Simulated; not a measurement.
# Ni3Ga3W3, PBE with spin-orbit coupling: a self-consistent calculation at fixed positions

Program: an electronic-structure code (development build), plane waves with its own PAW datasets. The cell is a known structure type with other elements put in, at an estimated volume. It was generated, and needn't be a real material.

## Input

Lengths are in Å, energies in eV and positions fractional. Keys for the starting density, mixing and convergence are left out.

```yaml
crystal:
  lattice:
    - [3.474979, 6.018839, 0.0]
    - [-3.474979, 6.018839, 0.0]
    - [0.0, 0.0, 3.237793]
  atoms:
    - { symbol: Ni, position: [0.0, 0.0, 0.5] }
    - { symbol: Ni, position: [0.3333, 0.3334, 0.0] }
    - { symbol: Ni, position: [0.6667, 0.6666, 0.0] }
    - { symbol: Ga, position: [0.273, 0.727, 0.0] }
    - { symbol: Ga, position: [0.727, 0.0, 0.0] }
    - { symbol: Ga, position: [0.0, 0.273, 0.0] }
    - { symbol: W, position: [0.615, 0.385, 0.5] }
    - { symbol: W, position: [0.385, 0.0, 0.5] }
    - { symbol: W, position: [0.0, 0.615, 0.5] }
kpoints:
  mp_grid: { grid: [3, 3, 6], shift: [0.0, 0.0, 0.5] }
magnetization:
  noncollinear: true
  spin_orbit: true
scf:
  occupations: { method: fermi_dirac }
hamiltonian:
  pseudopotentials: { kind: paw_fr }
  xc: pbe
basis:
  ecutwfc: 420
```

## Result

- Free energy: -60096.2480 eV per cell, -6677.3609 eV per atom (its zero depends on the PAW datasets)
- Energy extrapolated to zero smearing: -60096.0809 eV per cell
- Valence electrons: 135
- k-points at the start of the run: 12
- Spin: spinor wavefunctions, with every site's spin moment under 0.01 μB

Electrons near each atom are the smooth valence density's integral over a sphere (radii in Å: Ni 1.38, Ga 1.40, W 1.40). The spheres may overlap, only waves up to 11 Å⁻¹ are summed, and the values aren't ionic charges.

| Atom | Electrons |
|---|---|
| Ni 1 | 18.03 |
| Ni 2 | 17.90 |
| Ni 3 | 17.90 |
| Ga 4 | 12.33 |
| Ga 5 | 12.33 |
| Ga 6 | 12.33 |
| W 7 | 12.17 |
| W 8 | 12.17 |
| W 9 | 12.17 |

Long-wave Fourier components of the smooth valence density, as its integral over the cell times exp(-iG·r), in electrons:

| h k l | d, Å | Re | Im |
|---|---|---|---|
| 0 1 0 | 6.019 | 2.43 | 0.00 |
| 1 0 0 | 6.019 | 2.44 | 0.00 |
| 1 1 0 | 6.019 | 2.44 | 0.00 |
| 1 2 0 | 3.475 | 19.8 | 2.49 |
| 1 -1 0 | 3.475 | 19.8 | 2.49 |
| 2 1 0 | 3.475 | 19.8 | -2.49 |
| 0 0 1 | 3.238 | 18.8 | 0.00 |
| 0 2 0 | 3.009 | 0.79 | 0.00 |
| 2 0 0 | 3.009 | 0.76 | 0.00 |
| 2 2 0 | 3.009 | 0.76 | 0.00 |
| 0 1 1 | 2.851 | -16.9 | 0.00 |
| 0 1 -1 | 2.851 | -16.9 | 0.00 |
| 1 0 1 | 2.851 | -16.8 | 0.00 |
| 1 0 -1 | 2.851 | -16.8 | 0.00 |

This state isn't known to be the ground state.
